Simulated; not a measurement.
# Bi2Mn4O8, r2SCAN: a self-consistent calculation at fixed positions

Program: an electronic-structure code (development build), plane waves with its own PAW datasets. The cell is a known structure type with other elements put in, at an estimated volume. It was generated, and needn't be a real material.

## Input

Lengths are in Å, energies in eV and positions fractional. Keys for the starting density, mixing and convergence are left out.

```yaml
crystal:
  lattice:
    - [0.0, 6.120774, 0.0]
    - [6.120774, 0.0, 0.0]
    - [3.060387, 3.060387, -4.939835]
  atoms:
    - { symbol: Bi, position: [0.0, 0.0, 0.0] }
    - { symbol: Bi, position: [0.75, 0.25, 0.5] }
    - { symbol: Mn, position: [0.875, 0.625, 0.75] }
    - { symbol: Mn, position: [0.375, 0.625, 0.25] }
    - { symbol: Mn, position: [0.375, 0.625, 0.75] }
    - { symbol: Mn, position: [0.375, 0.125, 0.25] }
    - { symbol: O, position: [0.613, 0.386, 0.228] }
    - { symbol: O, position: [0.136, 0.409, 0.728] }
    - { symbol: O, position: [0.159, 0.386, 0.228] }
    - { symbol: O, position: [0.136, 0.863, 0.728] }
    - { symbol: O, position: [0.137, 0.864, 0.272] }
    - { symbol: O, position: [0.614, 0.387, 0.772] }
    - { symbol: O, position: [0.591, 0.864, 0.272] }
    - { symbol: O, position: [0.614, 0.841, 0.772] }
kpoints:
  mp_grid: { grid: [4, 4, 4], shift: [0.0, 0.0, 0.5] }
magnetization:
  spin_polarized: false
scf:
  occupations: { method: cold, width: 0.0216 }
  lower_state_search: "off"
hamiltonian:
  pseudopotentials: { kind: paw }
  xc: r2scan
basis:
  ecutwfc: 500
```

## Result

- Free energy: -44976.7720 eV per cell, -3212.6266 eV per atom (its zero depends on the PAW datasets)
- Energy extrapolated to zero smearing: -44976.7710 eV per cell
- Valence electrons: 138
- k-points at the start of the run: 11
- Spin: not polarised

Electrons near each atom are the smooth valence density's integral over a sphere (radii in Å: Bi 1.40, Mn 1.40, O 0.95). The spheres may overlap, only waves up to 11 Å⁻¹ are summed, and the values aren't ionic charges.

| Atom | Electrons |
|---|---|
| Bi 1 | 12.89 |
| Bi 2 | 12.89 |
| Mn 3 | 14.41 |
| Mn 4 | 14.41 |
| Mn 5 | 14.41 |
| Mn 6 | 14.41 |
| O 7 | 5.67 |
| O 8 | 5.67 |
| O 9 | 5.67 |
| O 10 | 5.67 |
| O 11 | 5.67 |
| O 12 | 5.67 |
| O 13 | 5.67 |
| O 14 | 5.67 |

Long-wave Fourier components of the smooth valence density, as its integral over the cell times exp(-iG·r), in electrons:

| h k l | d, Å | Re | Im |
|---|---|---|---|
| 0 1 0 | 5.203 | -10.1 | 10.1 |
| 0 1 1 | 5.203 | -10.1 | -10.1 |
| 1 0 0 | 5.203 | -10.1 | -10.1 |
| 1 0 1 | 5.203 | -10.1 | 10.1 |
| 1 1 0 | 3.255 | 17.6 | 0.00 |
| 1 -1 1 | 3.255 | 17.6 | 0.00 |
| 1 -1 -1 | 3.255 | 17.6 | 0.00 |
| 1 1 2 | 3.255 | 17.6 | 0.00 |
| 0 2 1 | 3.060 | 16.7 | 0.00 |
| 2 0 1 | 3.060 | 16.7 | 0.00 |
| 0 1 2 | 2.900 | 21.1 | -21.1 |
| 0 1 -1 | 2.900 | 21.1 | 21.1 |
| 1 0 2 | 2.900 | 21.1 | 21.1 |
| 1 0 -1 | 2.900 | 21.1 | -21.1 |

This state isn't known to be the ground state.
